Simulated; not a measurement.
# Pt4Zr4Ge4, LDA with spin-orbit coupling: a self-consistent calculation at fixed positions

Program: an electronic-structure code (development build), plane waves with its own PAW datasets. The cell is strained, with displaced atoms. It was generated, and needn't be a real material.

## Input

Lengths are in Å, energies in eV and positions fractional. Keys for the starting density, mixing and convergence are left out.

```yaml
crystal:
  lattice:
    - [6.850049, 0.037333, 0.165713]
    - [0.02229, 3.959685, 0.010952]
    - [0.190769, 0.021116, 7.808601]
  atoms:
    - { symbol: Pt, position: [0.122333, 0.205574, 0.052312] }
    - { symbol: Pt, position: [0.374813, 0.750917, 0.550932] }
    - { symbol: Pt, position: [0.643482, 0.212704, 0.437956] }
    - { symbol: Pt, position: [0.832887, 0.834075, 0.917888] }
    - { symbol: Zr, position: [0.007383, 0.261367, 0.66496] }
    - { symbol: Zr, position: [0.464536, 0.711587, 0.203612] }
    - { symbol: Zr, position: [0.504189, 0.229298, 0.808742] }
    - { symbol: Zr, position: [0.950448, 0.760038, 0.300568] }
    - { symbol: Ge, position: [0.268241, 0.247182, 0.394631] }
    - { symbol: Ge, position: [0.257548, 0.782038, 0.865633] }
    - { symbol: Ge, position: [0.783521, 0.23243, 0.114542] }
    - { symbol: Ge, position: [0.735223, 0.805999, 0.624248] }
kpoints:
  mp_grid: { grid: [3, 5, 3], shift: [0.5, 0.0, 0.0] }
magnetization:
  noncollinear: true
  spin_orbit: true
scf:
  occupations: { method: fermi_dirac }
hamiltonian:
  pseudopotentials: { kind: paw_fr }
  xc: lda
basis:
  ecutwfc: 420
```

## Result

- Free energy: -82298.4052 eV per cell, -6858.2004 eV per atom (its zero depends on the PAW datasets)
- Energy extrapolated to zero smearing: -82298.3337 eV per cell
- Valence electrons: 176
- k-points at the start of the run: 23
- Spin: spinor wavefunctions, with every site's spin moment under 0.01 μB

Electrons near each atom are the smooth valence density's integral over a sphere (radii in Å: Pt 1.40, Zr 1.40, Ge 1.40). The spheres may overlap, only waves up to 11 Å⁻¹ are summed, and the values aren't ionic charges.

| Atom | Electrons |
|---|---|
| Pt 1 | 17.15 |
| Pt 2 | 17.30 |
| Pt 3 | 17.28 |
| Pt 4 | 17.26 |
| Zr 5 | 10.04 |
| Zr 6 | 10.00 |
| Zr 7 | 10.16 |
| Zr 8 | 10.02 |
| Ge 9 | 13.40 |
| Ge 10 | 13.39 |
| Ge 11 | 13.68 |
| Ge 12 | 13.69 |

Long-wave Fourier components of the smooth valence density, as the integral over the cell of the density times exp(-iG·r), in electrons:

| h k l | d, Å | Re | Im |
|---|---|---|---|
| 0 0 1 | 7.802 | -3.87 | 2.85 |
| 1 0 0 | 6.844 | -2.61 | 4.47 |
| 1 0 1 | 5.273 | 25.5 | -0.78 |
| 1 0 -1 | 5.025 | 25.5 | 3.29 |
| 0 1 0 | 3.959 | 20.2 | -1.98 |
| 0 0 2 | 3.901 | 18.3 | 3.17 |
| 0 1 1 | 3.538 | -14.6 | 4.32 |
| 0 1 -1 | 3.524 | 25.5 | -7.30 |
| 1 0 2 | 3.462 | 12.4 | -8.01 |
| 1 1 0 | 3.443 | 4.20 | 1.35 |
| 2 0 0 | 3.422 | -23.5 | 10.3 |
| 1 -1 0 | 3.411 | 3.96 | 14.9 |
| 1 0 -2 | 3.320 | -12.5 | 4.50 |
| 2 0 1 | 3.191 | -6.73 | -3.16 |

This state isn't known to be the ground state.
